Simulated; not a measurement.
# Zn2Cl4, revPBE: a self-consistent calculation at fixed positions

Program: an electronic-structure code (development build), plane waves with its own PAW datasets. The cell is strained, with displaced atoms. It was generated, and needn't be a real material.

## Input

Lengths are in Å, energies in eV and positions fractional. Keys for the starting density, mixing and convergence are left out.

```yaml
crystal:
  lattice:
    - [5.71296, 3.341366, 0.004472]
    - [-1.854933, 3.255825, -0.000777]
    - [1.908438, 1.114759, 5.99444]
  atoms:
    - { symbol: Zn, position: [0.981525, 0.019136, 0.047496] }
    - { symbol: Zn, position: [0.520767, 0.436095, 0.996556] }
    - { symbol: Cl, position: [0.25252, 0.498439, 0.73867] }
    - { symbol: Cl, position: [0.719668, 0.99579, 0.788011] }
    - { symbol: Cl, position: [0.234258, 0.042262, 0.263445] }
    - { symbol: Cl, position: [0.740206, 0.51596, 0.260886] }
kpoints:
  mp_grid: { grid: [3, 5, 3], shift: [0.5, 0.0, 0.5] }
magnetization:
  spin_polarized: false
scf:
  occupations: { method: fermi_dirac, width: 0.0204 }
  lower_state_search: "off"
hamiltonian:
  pseudopotentials: { kind: paw }
  xc: revpbe
basis:
  ecutwfc: 420
```

## Result

- Free energy: -10980.2578 eV per cell, -1830.0430 eV per atom (its zero depends on the PAW datasets)
- Energy extrapolated to zero smearing: -10980.2578 eV per cell
- Valence electrons: 52
- k-points at the start of the run: 23
- Spin: not polarised

Electrons near each atom are the smooth valence density's integral over a sphere (radii in Å: Zn 1.40, Cl 1.28). The spheres may overlap, only waves up to 11 Å⁻¹ are summed, and the values aren't ionic charges.

| Atom | Electrons |
|---|---|
| Zn 1 | 10.78 |
| Zn 2 | 10.97 |
| Cl 3 | 6.12 |
| Cl 4 | 6.23 |
| Cl 5 | 6.17 |
| Cl 6 | 6.19 |

Long-wave Fourier components of the smooth valence density, as its integral over the cell times exp(-iG·r), in electrons:

| h k l | d, Å | Re | Im |
|---|---|---|---|
| 1 0 0 | 6.208 | -0.98 | 2.38 |
| 0 0 1 | 5.993 | 20.8 | -2.97 |
| 1 0 1 | 5.333 | -0.07 | -0.29 |
| 0 1 0 | 3.747 | 0.52 | -5.43 |
| 1 0 -1 | 3.716 | -1.17 | 7.65 |
| 2 0 1 | 3.255 | 17.1 | -2.63 |
| 1 1 0 | 3.223 | 15.3 | 2.25 |
| 1 -1 0 | 3.193 | 17.1 | -2.10 |
| 0 1 -1 | 3.178 | 2.26 | -1.60 |
| 0 1 1 | 3.176 | 0.47 | -6.95 |
| 1 0 2 | 3.161 | -2.51 | -3.03 |
| 2 0 0 | 3.104 | 2.11 | -2.70 |
| 1 1 1 | 3.079 | 1.73 | 1.08 |
| 1 -1 1 | 3.053 | 1.56 | -5.92 |

This state isn't known to be the ground state.
